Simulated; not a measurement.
# F6NaMnCs2, r2SCAN: a self-consistent calculation at fixed positions

Program: an electronic-structure code (development build), plane waves with its own PAW datasets. The cell is strained, with displaced atoms. It was generated, and needn't be a real material.

## Input

Lengths are in Å, energies in eV and positions fractional. Keys for the starting density, mixing and convergence are left out.

```yaml
crystal:
  lattice:
    - [0.03246, 4.408795, 4.426309]
    - [4.399791, 0.013982, 4.444788]
    - [4.427276, 4.454757, -0.013503]
  atoms:
    - { symbol: F, position: [0.800836, 0.198664, 0.203413] }
    - { symbol: F, position: [0.213913, 0.776602, 0.211792] }
    - { symbol: F, position: [0.216994, 0.799488, 0.765738] }
    - { symbol: F, position: [0.806868, 0.217626, 0.781494] }
    - { symbol: F, position: [0.224987, 0.213978, 0.773684] }
    - { symbol: F, position: [0.80829, 0.777648, 0.203793] }
    - { symbol: Na, position: [0.508632, 0.493946, 0.507507] }
    - { symbol: Mn, position: [0.976396, 0.013509, 0.003739] }
    - { symbol: Cs, position: [0.248617, 0.245486, 0.249181] }
    - { symbol: Cs, position: [0.735472, 0.754035, 0.744176] }
kpoints:
  mp_grid: { grid: [4, 4, 4], shift: [0.5, 0.5, 0.0] }
magnetization:
  spin_polarized: false
scf:
  occupations: { method: fermi_dirac, width: 0.0461 }
  lower_state_search: "off"
hamiltonian:
  pseudopotentials: { kind: paw }
  xc: r2scan
basis:
  ecutwfc: 500
```

## Result

- Free energy: -21632.1996 eV per cell, -2163.2200 eV per atom (its zero depends on the PAW datasets)
- Energy extrapolated to zero smearing: -21632.1162 eV per cell
- Valence electrons: 84
- k-points at the start of the run: 32
- Spin: not polarised

Electrons near each atom are the smooth valence density's integral over a sphere (radii in Å: F 0.96, Na 1.40, Mn 1.40, Cs 1.40). The spheres may overlap, only waves up to 11 Å⁻¹ are summed, and the values aren't ionic charges.

| Atom | Electrons |
|---|---|
| F 1 | 6.82 |
| F 2 | 6.73 |
| F 3 | 6.73 |
| F 4 | 6.80 |
| F 5 | 6.72 |
| F 6 | 6.77 |
| Na 7 | 8.16 |
| Mn 8 | 16.35 |
| Cs 9 | 6.70 |
| Cs 10 | 6.70 |

Long-wave Fourier components of the smooth valence density, as its integral over the cell times exp(-iG·r), in electrons:

| h k l | d, Å | Re | Im |
|---|---|---|---|
| 0 0 1 | 5.139 | 13.1 | 0.64 |
| 1 1 1 | 5.118 | 15.9 | 1.01 |
| 0 1 0 | 5.096 | 14.4 | -1.13 |
| 1 0 0 | 5.068 | 14.9 | 1.27 |
| 1 1 0 | 4.442 | 23.1 | -0.22 |
| 1 0 1 | 4.424 | 23.4 | 0.60 |
| 0 1 1 | 4.397 | 23.5 | -1.02 |
| 0 1 -1 | 3.146 | 14.2 | -0.73 |
| 1 1 2 | 3.140 | 15.2 | -0.67 |
| 1 2 1 | 3.127 | 15.1 | -0.94 |
| 2 1 1 | 3.123 | 15.6 | 3.80 |
| 1 0 -1 | 3.123 | 14.8 | 4.26 |
| 1 -1 0 | 3.098 | 14.9 | 2.05 |
| 1 1 -1 | 2.683 | -0.68 | 1.31 |

This state isn't known to be the ground state.
